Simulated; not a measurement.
# Cd2B2O6, PBE with spin-orbit coupling: a self-consistent calculation at fixed positions

Program: an electronic-structure code (development build), plane waves with its own PAW datasets. The cell is a known structure type with other elements put in, then strained and with its atoms displaced. It was generated, and needn't be a real material.

## Input

Lengths are in Å, energies in eV and positions fractional. Keys for the starting density, mixing and convergence are left out.

```yaml
crystal:
  lattice:
    - [1.964936, -4.565947, 0.022952]
    - [1.962449, -1.823144, -4.117113]
    - [4.1314, 1.828753, 4.124462]
  atoms:
    - { symbol: Cd, position: [0.017414, 0.940811, 0.971442] }
    - { symbol: Cd, position: [0.451002, 0.048277, 0.478616] }
    - { symbol: B, position: [0.689031, 0.587218, 0.786521] }
    - { symbol: B, position: [0.288247, 0.419151, 0.236854] }
    - { symbol: O, position: [0.250849, 0.465955, 0.736385] }
    - { symbol: O, position: [0.16122, 0.042517, 0.769777] }
    - { symbol: O, position: [0.800898, 0.954328, 0.719234] }
    - { symbol: O, position: [0.751378, 0.520447, 0.239012] }
    - { symbol: O, position: [0.693154, 0.068448, 0.307855] }
    - { symbol: O, position: [0.246714, 0.051591, 0.279717] }
kpoints:
  mp_grid: { grid: [4, 5, 4], shift: [0.0, 0.5, 0.0] }
magnetization:
  noncollinear: true
  spin_orbit: true
scf:
  occupations: { method: gaussian, width: 0.028 }
hamiltonian:
  pseudopotentials: { kind: paw_fr }
  xc: pbe
basis:
  ecutwfc: 420
```

## Result

- Free energy: -20195.7583 eV per cell, -2019.5758 eV per atom (its zero depends on the PAW datasets)
- Energy extrapolated to zero smearing: -20195.7571 eV per cell
- Valence electrons: 82
- k-points at the start of the run: 42
- Spin: spinor wavefunctions, with every site's spin moment under 0.01 μB

Electrons near each atom are the smooth valence density's integral over a sphere (radii in Å: Cd 1.40, B 1.15, O 0.95). The spheres may overlap, only waves up to 11 Å⁻¹ are summed, and the values aren't ionic charges.

| Atom | Electrons |
|---|---|
| Cd 1 | 19.97 |
| Cd 2 | 21.52 |
| B 3 | 1.82 |
| B 4 | 1.91 |
| O 5 | 5.80 |
| O 6 | 5.58 |
| O 7 | 5.51 |
| O 8 | 5.43 |
| O 9 | 5.76 |
| O 10 | 5.94 |

Long-wave Fourier components of the smooth valence density, as its integral over the cell times exp(-iG·r), in electrons:

| h k l | d, Å | Re | Im |
|---|---|---|---|
| 0 0 1 | 5.416 | -2.82 | 1.01 |
| 1 0 0 | 4.185 | 2.35 | -6.37 |
| 0 1 -1 | 4.128 | 1.56 | 9.80 |
| 1 1 0 | 4.121 | -2.43 | 4.37 |
| 1 0 1 | 3.797 | 35.3 | 11.7 |
| 1 1 -1 | 3.796 | 37.3 | -6.57 |
| 0 1 0 | 3.778 | 34.7 | -2.89 |
| 1 0 -1 | 2.974 | 20.1 | -7.35 |
| 0 1 -2 | 2.942 | 17.5 | -8.61 |
| 1 1 1 | 2.929 | 18.2 | 6.60 |
| 0 0 2 | 2.708 | -0.85 | 10.4 |
| 1 1 -2 | 2.599 | 0.00 | 2.26 |
| 0 1 1 | 2.586 | -6.16 | 9.34 |
| 1 0 2 | 2.584 | 0.51 | -3.54 |

This state isn't known to be the ground state.
